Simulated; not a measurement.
# Cs2Zr2Cu2Se6, PBEsol: a self-consistent calculation at fixed positions

Program: an electronic-structure code (development build), plane waves with its own PAW datasets. The cell is strained, with displaced atoms. It was generated, and needn't be a real material.

## Input

Lengths are in Å, energies in eV and positions fractional. Keys for the starting density, mixing and convergence are left out.

```yaml
crystal:
  lattice:
    - [3.821607, 0.037747, -0.04504]
    - [1.834202, -8.08135, -0.185045]
    - [0.11788, -0.209607, -10.4339]
  atoms:
    - { symbol: Cs, position: [0.802589, 0.497555, 0.774368] }
    - { symbol: Cs, position: [0.314483, 0.479323, 0.227988] }
    - { symbol: Zr, position: [0.998848, 0.033972, 0.991798] }
    - { symbol: Zr, position: [0.934244, 0.044235, 0.491353] }
    - { symbol: Cu, position: [0.482104, 0.058792, 0.759661] }
    - { symbol: Cu, position: [0.539022, 0.954234, 0.256513] }
    - { symbol: Se, position: [0.431654, 0.244902, 0.941063] }
    - { symbol: Se, position: [0.714045, 0.767536, 0.432897] }
    - { symbol: Se, position: [0.645954, 0.741737, 0.018303] }
    - { symbol: Se, position: [0.436073, 0.205467, 0.57202] }
    - { symbol: Se, position: [0.07207, 0.856474, 0.739424] }
    - { symbol: Se, position: [0.971693, 0.103325, 0.239899] }
kpoints:
  mp_grid: { grid: [5, 3, 2], shift: [0.0, 0.5, 0.5] }
magnetization:
  spin_polarized: false
scf:
  occupations: { method: cold, width: 0.1123 }
  lower_state_search: "off"
hamiltonian:
  pseudopotentials: { kind: paw }
  xc: pbesol
basis:
  ecutwfc: 420
```

## Result

- Free energy: -65161.9301 eV per cell, -5430.1608 eV per atom (its zero depends on the PAW datasets)
- Energy extrapolated to zero smearing: -65161.9314 eV per cell
- Valence electrons: 176
- k-points at the start of the run: 15
- Spin: not polarised

Electrons near each atom are the smooth valence density's integral over a sphere (radii in Å: Cs 1.40, Zr 1.40, Cu 1.40, Se 1.40). The spheres may overlap, only waves up to 11 Å⁻¹ are summed, and the values aren't ionic charges.

| Atom | Electrons |
|---|---|
| Cs 1 | 6.70 |
| Cs 2 | 6.69 |
| Zr 3 | 9.90 |
| Zr 4 | 10.17 |
| Cu 5 | 18.72 |
| Cu 6 | 18.80 |
| Se 7 | 15.22 |
| Se 8 | 14.99 |
| Se 9 | 14.90 |
| Se 10 | 15.47 |
| Se 11 | 15.01 |
| Se 12 | 15.35 |

Long-wave Fourier components of the smooth valence density, as its integral over the cell times exp(-iG·r), in electrons:

| h k l | d, Å | Re | Im |
|---|---|---|---|
| 0 0 1 | 10.425 | 4.42 | 4.18 |
| 0 1 0 | 8.094 | 67.0 | -4.21 |
| 0 1 1 | 6.523 | 2.62 | -2.90 |
| 0 1 -1 | 6.272 | -16.2 | 0.54 |
| 0 0 2 | 5.213 | -13.5 | 7.63 |
| 0 1 2 | 4.466 | -28.0 | 0.69 |
| 0 1 -2 | 4.304 | -14.4 | -1.19 |
| 0 2 0 | 4.047 | -0.06 | -14.0 |
| 0 2 1 | 3.825 | -0.82 | -10.5 |
| 1 0 0 | 3.735 | -27.1 | 13.9 |
| 0 2 -1 | 3.722 | -1.51 | 10.0 |
| 1 1 0 | 3.702 | -29.8 | 13.9 |
| 1 0 1 | 3.532 | 10.6 | -9.46 |
| 1 1 1 | 3.524 | -13.8 | -8.69 |

This state isn't known to be the ground state.
